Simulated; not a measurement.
# C5NH4, r2SCANh: a self-consistent calculation at fixed positions

Program: an electronic-structure code (development build), plane waves with its own PAW datasets. The system is an isolated atom, molecule or cluster in a periodic box.

## Input

Lengths are in Å, energies in eV and positions fractional. Keys for the starting density, mixing and convergence are left out.

```yaml
crystal:
  lattice:
    - [10.183946, 0.0, 0.0]
    - [0.0, 11.898606, 0.0]
    - [0.0, 0.0, 10.733935]
  atoms:
    - { symbol: C, position: [0.416048222, 0.599555053, 0.434215604], spin: 0.0 }
    - { symbol: C, position: [0.502892142, 0.594778757, 0.538540839], spin: 0.0 }
    - { symbol: C, position: [0.564979516, 0.494440615, 0.563289221], spin: 0.0 }
    - { symbol: C, position: [0.541372768, 0.399434586, 0.485305097], spin: 0.0 }
    - { symbol: C, position: [0.453989121, 0.409953658, 0.38769971], spin: 1.0 }
    - { symbol: "N", position: [0.39418014, 0.508794371, 0.359652079], spin: 0.0 }
    - { symbol: H, position: [0.368440145, 0.67891094, 0.41415193], spin: 0.0 }
    - { symbol: H, position: [0.517859284, 0.667817436, 0.592353223], spin: 0.0 }
    - { symbol: H, position: [0.631559855, 0.487634933, 0.640347921], spin: 0.0 }
    - { symbol: H, position: [0.589031814, 0.32108906, 0.503033977], spin: 0.0 }
kpoints:
  mp_grid: { grid: [1, 1, 1], shift: [0, 0, 0] }
magnetization:
  spin_polarized: true
scf:
  occupations: { method: fermi_dirac }
hamiltonian:
  pseudopotentials: { kind: paw }
  xc: r2scanh
basis:
  ecutwfc: 500
```

## Result

- Free energy: -1703.4470 eV per cell, -170.3447 eV per atom (its zero depends on the PAW datasets)
- Valence electrons: 29
- k-points at the start of the run: 1
- Spin: collinear
- Total spin moment of the cell: about 1.0 μB

Electrons near each atom are the smooth valence density's integral over a sphere (radii in Å: C 1.06, N 1.02, H 0.66). The spheres may overlap, only waves up to 11 Å⁻¹ are summed, and the values aren't ionic charges. The spin moments are the program's own, from other spheres that don't overlap.

| Atom | Electrons | Spin moment, μB |
|---|---|---|
| C 1 | 4.70 | 0.02 |
| C 2 | 4.72 | -0.01 |
| C 3 | 4.66 | 0.01 |
| C 4 | 4.67 | 0.01 |
| C 5 | 4.40 | 0.30 |
| N 6 | 5.39 | 0.04 |
| H 7 | 0.89 | 0.00 |
| H 8 | 0.92 | 0.00 |
| H 9 | 0.90 | 0.00 |
| H 10 | 0.90 | 0.00 |

Long-wave Fourier components of the smooth valence density, as its integral over the cell times exp(-iG·r), in electrons:

| h k l | d, Å | Re | Im |
|---|---|---|---|
| 0 1 0 | 11.899 | -23.8 | 0.92 |
| 0 0 1 | 10.734 | -23.6 | -5.09 |
| 1 0 0 | 10.184 | -24.7 | -2.94 |
| 0 1 1 | 7.970 | 18.3 | 3.50 |
| 0 1 -1 | 7.970 | 19.9 | -5.18 |
| 1 1 0 | 7.737 | 22.4 | 1.88 |
| 1 -1 0 | 7.737 | 18.0 | 3.07 |
| 1 0 1 | 7.388 | 15.3 | 5.45 |
| 1 0 -1 | 7.388 | 25.4 | -2.35 |
| 1 1 1 | 6.277 | -13.0 | -4.54 |
| 1 1 -1 | 6.277 | -23.9 | 3.18 |
| 1 -1 1 | 6.277 | -11.0 | -4.67 |
| 1 -1 -1 | 6.277 | -18.0 | 1.00 |
| 0 2 0 | 5.949 | 12.3 | -0.97 |

This state isn't known to be the ground state.
